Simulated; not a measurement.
# Sn2Al2Sc3, r2SCAN: a self-consistent calculation at fixed positions

Program: an electronic-structure code (development build), plane waves with its own PAW datasets. The cell is a known structure type with other elements put in, at an estimated volume. It was generated, and needn't be a real material.

## Input

Lengths are in Å, energies in eV and positions fractional. Keys for the starting density, mixing and convergence are left out.

```yaml
crystal:
  lattice:
    - [0.0, 0.0, 4.652366]
    - [4.201621, 0.0, 0.0]
    - [2.10081, 9.313671, -2.326183]
  atoms:
    - { symbol: Sn, position: [0.3584, 0.6416, 0.7168] }
    - { symbol: Sn, position: [0.6416, 0.3584, 0.2832] }
    - { symbol: Al, position: [0.4351, 0.0649, 0.8702] }
    - { symbol: Al, position: [0.5649, 0.9351, 0.1298] }
    - { symbol: Sc, position: [0.0, 0.5, 0.0] }
    - { symbol: Sc, position: [0.1832, 0.8168, 0.3664] }
    - { symbol: Sc, position: [0.8168, 0.1832, 0.6336] }
kpoints:
  mp_grid: { grid: [4, 5, 2], shift: [0.5, 0.5, 0.0] }
magnetization:
  spin_polarized: false
scf:
  occupations: { method: fermi_dirac }
  lower_state_search: "off"
hamiltonian:
  pseudopotentials: { kind: paw }
  xc: r2scan
basis:
  ecutwfc: 500
```

## Result

- Free energy: -19581.7844 eV per cell, -2797.3978 eV per atom (its zero depends on the PAW datasets)
- Energy extrapolated to zero smearing: -19581.6971 eV per cell
- Valence electrons: 67
- k-points at the start of the run: 20
- Spin: not polarised

Electrons near each atom are the smooth valence density's integral over a sphere (radii in Å: Sn 1.40, Al 1.40, Sc 1.40). The spheres may overlap, only waves up to 11 Å⁻¹ are summed, and the values aren't ionic charges.

| Atom | Electrons |
|---|---|
| Sn 1 | 12.44 |
| Sn 2 | 12.44 |
| Al 3 | 2.25 |
| Al 4 | 2.25 |
| Sc 5 | 9.19 |
| Sc 6 | 9.24 |
| Sc 7 | 9.24 |

Long-wave Fourier components of the smooth valence density, as its integral over the cell times exp(-iG·r), in electrons:

| h k l | d, Å | Re | Im |
|---|---|---|---|
| 0 0 1 | 9.314 | -5.34 | 0.00 |
| 0 0 2 | 4.657 | -13.6 | 0.00 |
| 1 0 0 | 4.514 | -1.35 | 0.00 |
| 1 0 -1 | 4.514 | -1.35 | 0.00 |
| 0 1 0 | 4.099 | -11.9 | 0.00 |
| 0 1 1 | 4.099 | -11.9 | 0.00 |
| 1 0 1 | 3.723 | 9.87 | 0.00 |
| 1 0 -2 | 3.723 | 9.87 | 0.00 |
| 0 1 2 | 3.480 | -3.11 | 0.00 |
| 0 1 -1 | 3.480 | -3.11 | 0.00 |
| 1 1 0 | 3.118 | 22.2 | 0.00 |
| 1 -1 -1 | 3.118 | 22.2 | 0.00 |
| 0 0 3 | 3.105 | 25.8 | 0.00 |
| 1 1 1 | 2.957 | -18.2 | 0.00 |

This state isn't known to be the ground state.
